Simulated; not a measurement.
# Si2S2Ni2, HSE06: a self-consistent calculation at fixed positions

Program: an electronic-structure code (development build), plane waves with its own PAW datasets. The cell is a known structure type with other elements put in, at an estimated volume. It was generated, and needn't be a real material.

## Input

Lengths are in Å, energies in eV and positions fractional. Keys for the starting density, mixing and convergence are left out.

```yaml
crystal:
  lattice:
    - [3.42503516, 0.0, 0.0]
    - [0.0, 3.42503516, 0.0]
    - [0.0, 0.0, 7.90101986]
  atoms:
    - { symbol: Si, position: [0.0, 0.0, 0.0] }
    - { symbol: Si, position: [0.5, 0.5, 0.0] }
    - { symbol: S, position: [0.5, 0.0, 0.6219] }
    - { symbol: S, position: [0.0, 0.5, 0.3781] }
    - { symbol: Ni, position: [0.5, 0.0, 0.2574], spin: 2.0 }
    - { symbol: Ni, position: [0.0, 0.5, 0.7426], spin: 2.0 }
kpoints:
  mp_grid: { grid: [5, 5, 3], shift: [0, 0, 0] }
magnetization:
  spin_polarized: true
scf:
  occupations: { method: fermi_dirac, width: 0.0809 }
hamiltonian:
  pseudopotentials: { kind: paw }
  xc: hse06
basis:
  ecutwfc: 420
```

## Result

- Free energy: -14751.1007 eV per cell, -2458.5168 eV per atom (its zero depends on the PAW datasets)
- Energy extrapolated to zero smearing: -14751.0810 eV per cell
- Valence electrons: 56
- k-points at the start of the run: 12
- Spin: collinear
- Total spin moment of the cell: about 2.4 μB

Electrons near each atom are the smooth valence density's integral over a sphere (radii in Å: Si 1.40, S 1.32, Ni 1.38). The spheres may overlap, only waves up to 11 Å⁻¹ are summed, and the values aren't ionic charges. The spin moments are the program's own, from other spheres that don't overlap.

| Atom | Electrons | Spin moment, μB |
|---|---|---|
| Si 1 | 3.56 | 0.08 |
| Si 2 | 3.56 | 0.08 |
| S 3 | 5.13 | 0.03 |
| S 4 | 5.13 | 0.03 |
| Ni 5 | 17.31 | 1.04 |
| Ni 6 | 17.31 | 1.04 |

Long-wave Fourier components of the smooth valence density, as its integral over the cell times exp(-iG·r), in electrons:

| h k l | d, Å | Re | Im |
|---|---|---|---|
| 0 0 1 | 7.901 | -2.70 | 0.00 |
| 0 0 2 | 3.950 | -26.0 | 0.00 |
| 0 1 1 | 3.143 | 0.00 | -23.8 |
| 0 1 -1 | 3.143 | 0.00 | 23.8 |
| 1 0 1 | 3.143 | 0.00 | 23.8 |
| 1 0 -1 | 3.143 | 0.00 | -23.8 |
| 0 0 3 | 2.634 | 7.51 | 0.00 |
| 0 1 2 | 2.588 | 0.00 | -1.56 |
| 0 1 -2 | 2.588 | 0.00 | 1.56 |
| 1 0 2 | 2.588 | 0.00 | 1.56 |
| 1 0 -2 | 2.588 | 0.00 | -1.56 |
| 1 1 0 | 2.422 | -26.6 | 0.00 |
| 1 -1 0 | 2.422 | -26.6 | 0.00 |
| 1 1 1 | 2.316 | 3.53 | 0.00 |

This state isn't known to be the ground state.
